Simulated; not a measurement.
# Br8BHg2Rb2, a composed functional: a self-consistent calculation at fixed positions

Program: an electronic-structure code (development build), plane waves with its own PAW datasets. The cell is a known structure type with other elements put in, at an estimated volume. It was generated, and needn't be a real material.

## Input

Lengths are in Å, energies in eV and positions fractional. Keys for the starting density, mixing and convergence are left out.

```yaml
crystal:
  lattice:
    - [5.855056, 3.506019, 0.0]
    - [5.855056, -3.506019, 0.0]
    - [3.378583, 0.0, -9.540817]
  atoms:
    - { symbol: Br, position: [0.9144, 0.9144, 0.695] }
    - { symbol: Br, position: [0.0856, 0.0856, 0.305] }
    - { symbol: B, position: [0.0, 0.0, 0.0] }
    - { symbol: Br, position: [0.3484, 0.3484, 0.4979] }
    - { symbol: Br, position: [0.6516, 0.6516, 0.5021] }
    - { symbol: Br, position: [0.8968, 0.373, 0.8663] }
    - { symbol: Br, position: [0.627, 0.1032, 0.1337] }
    - { symbol: Br, position: [0.1032, 0.627, 0.1337] }
    - { symbol: Br, position: [0.373, 0.8968, 0.8663] }
    - { symbol: Hg, position: [0.1321, 0.1321, 0.6074] }
    - { symbol: Hg, position: [0.8679, 0.8679, 0.3926] }
    - { symbol: Rb, position: [0.3973, 0.3973, 0.8335] }
    - { symbol: Rb, position: [0.6027, 0.6027, 0.1665] }
kpoints:
  mp_grid: { grid: [3, 3, 2], shift: [0.5, 0.5, 0.0] }
magnetization:
  spin_polarized: false
scf:
  occupations: { method: cold, width: 0.0227 }
  lower_state_search: "off"
hamiltonian:
  pseudopotentials: { kind: paw }
  xc: { exchange: slater, correlation: lyp }
basis:
  ecutwfc: 420
```

## Result

- Free energy: -54467.7284 eV per cell, -4189.8253 eV per atom (its zero depends on the PAW datasets)
- Energy extrapolated to zero smearing: -54467.7280 eV per cell
- Valence electrons: 117
- k-points at the start of the run: 8
- Spin: not polarised

Electrons near each atom are the smooth valence density's integral over a sphere (radii in Å: Br 1.40, B 1.15, Hg 1.40, Rb 1.40). The spheres may overlap, only waves up to 11 Å⁻¹ are summed, and the values aren't ionic charges.

| Atom | Electrons |
|---|---|
| Br 1 | 6.05 |
| Br 2 | 6.05 |
| B 3 | 2.09 |
| Br 4 | 6.06 |
| Br 5 | 6.06 |
| Br 6 | 6.00 |
| Br 7 | 6.00 |
| Br 8 | 6.00 |
| Br 9 | 6.00 |
| Hg 10 | 18.61 |
| Hg 11 | 18.61 |
| Rb 12 | 7.43 |
| Rb 13 | 7.43 |

Long-wave Fourier components of the smooth valence density, as its integral over the cell times exp(-iG·r), in electrons:

| h k l | d, Å | Re | Im |
|---|---|---|---|
| 0 0 1 | 9.541 | -18.7 | 0.00 |
| 0 1 0 | 5.919 | 18.7 | 0.00 |
| 1 0 0 | 5.919 | 18.7 | 0.00 |
| 1 1 1 | 5.667 | 23.8 | 0.00 |
| 1 1 0 | 5.519 | 1.78 | 0.00 |
| 0 1 1 | 5.489 | 0.97 | 0.00 |
| 1 0 1 | 5.489 | 0.97 | 0.00 |
| 0 0 2 | 4.770 | 2.97 | 0.00 |
| 0 1 -1 | 4.669 | -34.0 | 0.00 |
| 1 0 -1 | 4.669 | -34.0 | 0.00 |
| 1 1 2 | 4.410 | -23.7 | 0.00 |
| 1 1 -1 | 4.207 | -9.89 | 0.00 |
| 0 1 2 | 4.089 | -12.0 | 0.00 |
| 1 0 2 | 4.089 | -12.0 | 0.00 |

This state isn't known to be the ground state.
